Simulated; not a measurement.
# NiFeO2, PBEsol: a self-consistent calculation at fixed positions

Program: an electronic-structure code (development build), plane waves with its own PAW datasets. The cell is a known structure type with other elements put in, at an estimated volume. It was generated, and needn't be a real material.

## Input

Lengths are in Å, energies in eV and positions fractional. Keys for the starting density, mixing and convergence are left out.

```yaml
crystal:
  lattice:
    - [0.74885847, -2.8514252, 0.0]
    - [0.0, 1.5240442, -2.52363501]
    - [5.0542807, 2.8514252, 0.0]
  atoms:
    - { symbol: Ni, position: [0.0, 0.0, 0.0], spin: 2, spin_axis: [1.0, 0.0, 0.0] }
    - { symbol: Fe, position: [0.5, 0.5, 0.5], spin: 4, spin_axis: [-0.5, 0.86602, 0.0] }
    - { symbol: O, position: [0.11111, 0.88889, 0.33333] }
    - { symbol: O, position: [0.88889, 0.11111, 0.66667] }
kpoints:
  mp_grid: { grid: [7, 7, 3], shift: [0.5, 0.5, 0.0] }
magnetization:
  noncollinear: true
  spin_orbit: false
scf:
  occupations: { method: fermi_dirac, width: 0.0182 }
hamiltonian:
  pseudopotentials: { kind: paw }
  xc: pbesol
basis:
  ecutwfc: 420
```

## Result

- Free energy: -11373.9748 eV per cell, -2843.4937 eV per atom (its zero depends on the PAW datasets)
- Energy extrapolated to zero smearing: -11373.9721 eV per cell
- Valence electrons: 46
- k-points at the start of the run: 44
- Spin: spinor wavefunctions
- Total spin moment of the cell: about (-0.6, 0.7, 0.0) μB

Electrons near each atom are the smooth valence density's integral over a sphere (radii in Å: Ni 1.38, Fe 1.40, O 0.95). The spheres may overlap, only waves up to 11 Å⁻¹ are summed, and the values aren't ionic charges. The spin moments are the program's own, under a smooth weight round each atom that overlaps its neighbours', so an atom can show some of a neighbour's spin and they needn't add up to the total.

| Atom | Electrons | Spin moment (x, y, z), μB |
|---|---|---|
| Ni 1 | 17.86 | 0.18, -0.21, 0.00 |
| Fe 2 | 16.78 | -0.73, 0.86, 0.00 |
| O 3 | 5.71 | -0.10, 0.11, 0.00 |
| O 4 | 5.71 | -0.10, 0.11, 0.00 |

Long-wave Fourier components of the smooth valence density, as its integral over the cell times exp(-iG·r), in electrons:

| h k l | d, Å | Re | Im |
|---|---|---|---|
| 0 0 1 | 5.548 | -3.30 | 0.00 |
| 0 0 2 | 2.774 | 19.7 | 0.00 |
| 0 1 0 | 2.524 | 8.05 | 0.00 |
| 1 0 0 | 2.524 | 8.05 | 0.00 |
| 1 -1 -1 | 2.524 | 8.04 | 0.00 |
| 0 1 1 | 2.441 | 23.3 | 0.00 |
| 1 0 -1 | 2.441 | 23.3 | 0.00 |
| 1 -1 0 | 2.441 | 23.3 | 0.00 |
| 0 1 -1 | 2.176 | 14.0 | 0.00 |
| 1 0 1 | 2.176 | 14.0 | 0.00 |
| 1 -1 -2 | 2.176 | 14.0 | 0.00 |
| 1 0 -2 | 2.026 | -3.56 | 0.00 |
| 0 1 2 | 2.026 | -3.56 | 0.00 |
| 1 -1 1 | 2.026 | -3.56 | 0.00 |

This state isn't known to be the ground state.
